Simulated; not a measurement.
# F6In2, r2SCAN: a self-consistent calculation at fixed positions

Program: an electronic-structure code (development build), plane waves with its own PAW datasets. The cell matches entry 1528562 of the Crystallography Open Database, at 1.047 times its volume per atom.

## Input

Lengths are in Å, energies in eV and positions fractional. Keys for the starting density, mixing and convergence are left out.

```yaml
crystal:
  lattice:
    - [1.450943, -4.539564, 0.0]
    - [0.0, 2.501656, -4.056424]
    - [6.375996, 4.539564, 0.0]
  atoms:
    - { symbol: F, position: [0.8333, 0.75, 0.75] }
    - { symbol: F, position: [0.25, 0.3333, 0.75] }
    - { symbol: F, position: [0.6667, 0.1667, 0.75] }
    - { symbol: F, position: [0.1667, 0.25, 0.25] }
    - { symbol: F, position: [0.75, 0.6667, 0.25] }
    - { symbol: F, position: [0.3333, 0.8333, 0.25] }
    - { symbol: In, position: [0.0, 0.0, 0.0] }
    - { symbol: In, position: [0.5, 0.5, 0.5] }
kpoints:
  mp_grid: { grid: [5, 5, 3], shift: [0.0, 0.0, 0.5] }
magnetization:
  spin_polarized: false
scf:
  occupations: { method: fermi_dirac }
  lower_state_search: "off"
hamiltonian:
  pseudopotentials: { kind: paw }
  xc: r2scan
basis:
  ecutwfc: 500
```

## Result

- Free energy: -16079.9134 eV per cell, -2009.9892 eV per atom (its zero depends on the PAW datasets)
- Energy extrapolated to zero smearing: -16079.9017 eV per cell
- Valence electrons: 68
- k-points at the start of the run: 24
- Spin: not polarised

Electrons near each atom are the smooth valence density's integral over a sphere (radii in Å: F 0.96, In 1.40). The spheres may overlap, only waves up to 11 Å⁻¹ are summed, and the values aren't ionic charges.

| Atom | Electrons |
|---|---|
| F 1 | 6.65 |
| F 2 | 6.65 |
| F 3 | 6.65 |
| F 4 | 6.65 |
| F 5 | 6.65 |
| F 6 | 6.65 |
| In 7 | 10.86 |
| In 8 | 10.86 |

Long-wave Fourier components of the smooth valence density, as its integral over the cell times exp(-iG·r), in electrons:

| h k l | d, Å | Re | Im |
|---|---|---|---|
| 0 1 1 | 3.864 | 26.5 | 0.00 |
| 1 0 -1 | 3.864 | 26.5 | 0.00 |
| 1 -1 0 | 3.864 | 26.5 | 0.00 |
| 0 0 2 | 3.664 | -19.7 | 0.00 |
| 0 1 -1 | 3.300 | 7.41 | 0.00 |
| 1 0 1 | 3.300 | 7.41 | 0.00 |
| 1 -1 -2 | 3.300 | 7.41 | 0.00 |
| 1 1 0 | 2.383 | 0.63 | 0.00 |
| 1 -2 -1 | 2.383 | 0.63 | 0.00 |
| 2 -1 -1 | 2.383 | 0.63 | 0.00 |
| 0 1 3 | 2.287 | 5.08 | 0.00 |
| 1 0 -3 | 2.287 | 5.08 | 0.00 |
| 1 -1 2 | 2.287 | 5.08 | 0.00 |
| 1 1 1 | 2.266 | -16.8 | 0.00 |

This state isn't known to be the ground state.
